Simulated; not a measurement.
# Sr2, PBE: a self-consistent calculation at fixed positions

Program: an electronic-structure code (development build), plane waves with its own PAW datasets. The system is an isolated atom, molecule or cluster in a periodic box.

## Input

Lengths are in Å, energies in eV and positions fractional. Keys for the starting density, mixing and convergence are left out.

```yaml
crystal:
  lattice:
    - [6.201972, 0.0, 0.0]
    - [0.0, 8.648424, 0.0]
    - [0.0, 0.0, 11.583138]
  atoms:
    - { symbol: Sr, position: [0.368737, 0.72202, 0.04923] }
    - { symbol: Sr, position: [0.49314, 0.63255, 0.348329] }
kpoints:
  mp_grid: { grid: [1, 1, 1], shift: [0.0, 0.0, 0.0] }
magnetization:
  spin_polarized: false
scf:
  occupations: { method: fermi_dirac }
  lower_state_search: "off"
hamiltonian:
  pseudopotentials: { kind: paw }
  xc: pbe
basis:
  ecutwfc: 420
```

## Result

- Free energy: -7086.1232 eV per cell, -3543.0616 eV per atom (its zero depends on the PAW datasets)
- Energy extrapolated to zero smearing: -7086.0953 eV per cell
- Valence electrons: 20
- k-points at the start of the run: 1
- Spin: not polarised

Electrons near each atom are the smooth valence density's integral over a sphere (radii in Å: Sr 1.40). The spheres may overlap, only waves up to 11 Å⁻¹ are summed, and the values aren't ionic charges.

| Atom | Electrons |
|---|---|
| Sr 1 | 7.89 |
| Sr 2 | 7.89 |

Long-wave Fourier components of the smooth valence density, as its integral over the cell times exp(-iG·r), in electrons:

| h k l | d, Å | Re | Im |
|---|---|---|---|
| 0 0 1 | 11.583 | 3.44 | -10.3 |
| 0 1 0 | 8.648 | -7.38 | 15.0 |
| 0 1 1 | 6.930 | 9.22 | 9.09 |
| 0 1 -1 | 6.930 | -5.59 | -0.76 |
| 1 0 0 | 6.202 | -12.7 | -5.87 |
| 0 0 2 | 5.792 | 3.73 | 2.80 |
| 1 0 1 | 5.468 | -2.47 | 2.62 |
| 1 0 -1 | 5.468 | 1.37 | -12.2 |
| 1 1 0 | 5.040 | 10.7 | -8.62 |
| 1 -1 0 | 5.040 | 0.25 | 10.8 |
| 0 1 2 | 4.812 | -0.30 | 0.15 |
| 0 1 -2 | 4.812 | 1.40 | 7.41 |
| 1 1 1 | 4.622 | -2.33 | -6.23 |
| 1 1 -1 | 4.622 | 7.54 | 4.82 |

This state isn't known to be the ground state.
